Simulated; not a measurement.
# Pt4Ge4, r2SCAN0: a self-consistent calculation at fixed positions

Program: an electronic-structure code (development build), plane waves with its own PAW datasets. The cell is strained, with displaced atoms. It was generated, and needn't be a real material.

## Input

Lengths are in Å, energies in eV and positions fractional. Keys for the starting density, mixing and convergence are left out.

```yaml
crystal:
  lattice:
    - [6.31565, 0.019942, -0.045339]
    - [0.018776, 5.675637, 0.122062]
    - [-0.027562, 0.078812, 3.81456]
  atoms:
    - { symbol: Pt, position: [0.189037, 0.018553, 0.233931] }
    - { symbol: Pt, position: [0.801898, 0.028028, 0.713168] }
    - { symbol: Pt, position: [0.68952, 0.521293, 0.745277] }
    - { symbol: Pt, position: [0.290801, 0.502795, 0.231886] }
    - { symbol: Ge, position: [0.589401, 0.191262, 0.265399] }
    - { symbol: Ge, position: [0.416612, 0.821404, 0.768956] }
    - { symbol: Ge, position: [0.082228, 0.304374, 0.662287] }
    - { symbol: Ge, position: [0.941162, 0.66857, 0.243837] }
kpoints:
  mp_grid: { grid: [2, 2, 4], shift: [0, 0, 0] }
magnetization:
  spin_polarized: false
scf:
  occupations: { method: fermi_dirac }
hamiltonian:
  pseudopotentials: { kind: paw }
  xc: r2scan0
basis:
  ecutwfc: 500
```

## Result

The hybrid ran on the mesh above. Its free energy and density were then corrected to a 3×3×5 mesh, by adding the change that an r2SCAN run showed between the two meshes.

- Free energy: -67344.1377 eV per cell, -8418.0172 eV per atom (its zero depends on the PAW datasets)
- Valence electrons: 128
- k-points at the start of the run: 12
- Spin: not polarised

Electrons near each atom are the smooth valence density's integral over a sphere (radii in Å: Pt 1.40, Ge 1.40). The spheres may overlap, only waves up to 11 Å⁻¹ are summed, and the values aren't ionic charges.

| Atom | Electrons |
|---|---|
| Pt 1 | 17.19 |
| Pt 2 | 17.17 |
| Pt 3 | 17.12 |
| Pt 4 | 17.23 |
| Ge 5 | 13.08 |
| Ge 6 | 13.03 |
| Ge 7 | 13.29 |
| Ge 8 | 13.08 |

Long-wave Fourier components of the smooth valence density, as its integral over the cell times exp(-iG·r), in electrons:

| h k l | d, Å | Re | Im |
|---|---|---|---|
| 1 0 0 | 6.315 | 2.23 | -1.55 |
| 0 1 0 | 5.672 | -0.58 | -3.43 |
| 1 1 0 | 4.234 | 3.17 | -1.71 |
| 1 -1 0 | 4.205 | 0.75 | 2.49 |
| 0 0 1 | 3.812 | -5.63 | -1.81 |
| 1 0 -1 | 3.285 | 20.6 | 0.59 |
| 1 0 1 | 3.242 | -30.4 | -7.80 |
| 0 1 1 | 3.227 | -2.91 | 9.97 |
| 2 0 0 | 3.158 | -13.9 | -5.49 |
| 0 1 -1 | 3.104 | 1.41 | 4.99 |
| 1 -1 -1 | 2.884 | 27.1 | -7.68 |
| 1 1 1 | 2.864 | 33.4 | 1.76 |
| 0 2 0 | 2.836 | 15.2 | -10.2 |
| 1 1 -1 | 2.803 | -27.7 | -2.22 |

This state isn't known to be the ground state.
